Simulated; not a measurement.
# YBa, a composed functional: a self-consistent calculation at fixed positions

Program: an electronic-structure code (development build), plane waves with its own PAW datasets. The cell is a known structure type with other elements put in, at an estimated volume. It was generated, and needn't be a real material.

## Input

Lengths are in Å, energies in eV and positions fractional. Keys for the starting density, mixing and convergence are left out.

```yaml
crystal:
  lattice:
    - [0.0, 3.185042, 3.185042]
    - [3.185042, 0.0, 3.185042]
    - [3.185042, 3.185042, 0.0]
  atoms:
    - { symbol: "Y", position: [0.0, 0.0, 0.0] }
    - { symbol: Ba, position: [0.5, 0.5, 0.5] }
kpoints:
  mp_grid: { grid: [3, 3, 3], shift: [0, 0, 0] }
magnetization:
  spin_polarized: false
scf:
  occupations: { method: fermi_dirac }
hamiltonian:
  pseudopotentials: { kind: paw }
  xc:
    exchange: pbe
    correlation: pbe
    exx: { coeff: 0.332, omega: 0.101 }
basis:
  ecutwfc: 420
```

## Result

The hybrid ran on the mesh above. Its free energy and density were then corrected to a 5×5×5 mesh, by adding the change that a PBE run showed between the two meshes.

- Free energy: -9805.1675 eV per cell, -4902.5838 eV per atom (its zero depends on the PAW datasets)
- Valence electrons: 21
- k-points at the start of the run: 4
- Spin: not polarised

Electrons near each atom are the smooth valence density's integral over a sphere (radii in Å: Y 1.40, Ba 1.40). The spheres may overlap, only waves up to 11 Å⁻¹ are summed, and the values aren't ionic charges.

| Atom | Electrons |
|---|---|
| Y 1 | 8.89 |
| Ba 2 | 7.57 |

Long-wave Fourier components of the smooth valence density, as its integral over the cell times exp(-iG·r), in electrons:

| h k l | d, Å | Re | Im |
|---|---|---|---|
| 0 0 1 | 3.678 | 1.66 | 0.00 |
| 0 1 0 | 3.678 | 1.66 | 0.00 |
| 1 0 0 | 3.678 | 1.66 | 0.00 |
| 1 1 1 | 3.678 | 1.66 | 0.00 |
| 0 1 1 | 3.185 | 9.02 | 0.00 |
| 1 0 1 | 3.185 | 9.02 | 0.00 |
| 1 1 0 | 3.185 | 9.02 | 0.00 |
| 0 1 -1 | 2.252 | 5.24 | 0.00 |
| 1 0 -1 | 2.252 | 5.24 | 0.00 |
| 1 1 2 | 2.252 | 5.24 | 0.00 |
| 1 2 1 | 2.252 | 5.24 | 0.00 |
| 1 -1 0 | 2.252 | 5.24 | 0.00 |
| 2 1 1 | 2.252 | 5.24 | 0.00 |
| 0 1 2 | 1.921 | 1.88 | 0.00 |

This state isn't known to be the ground state.
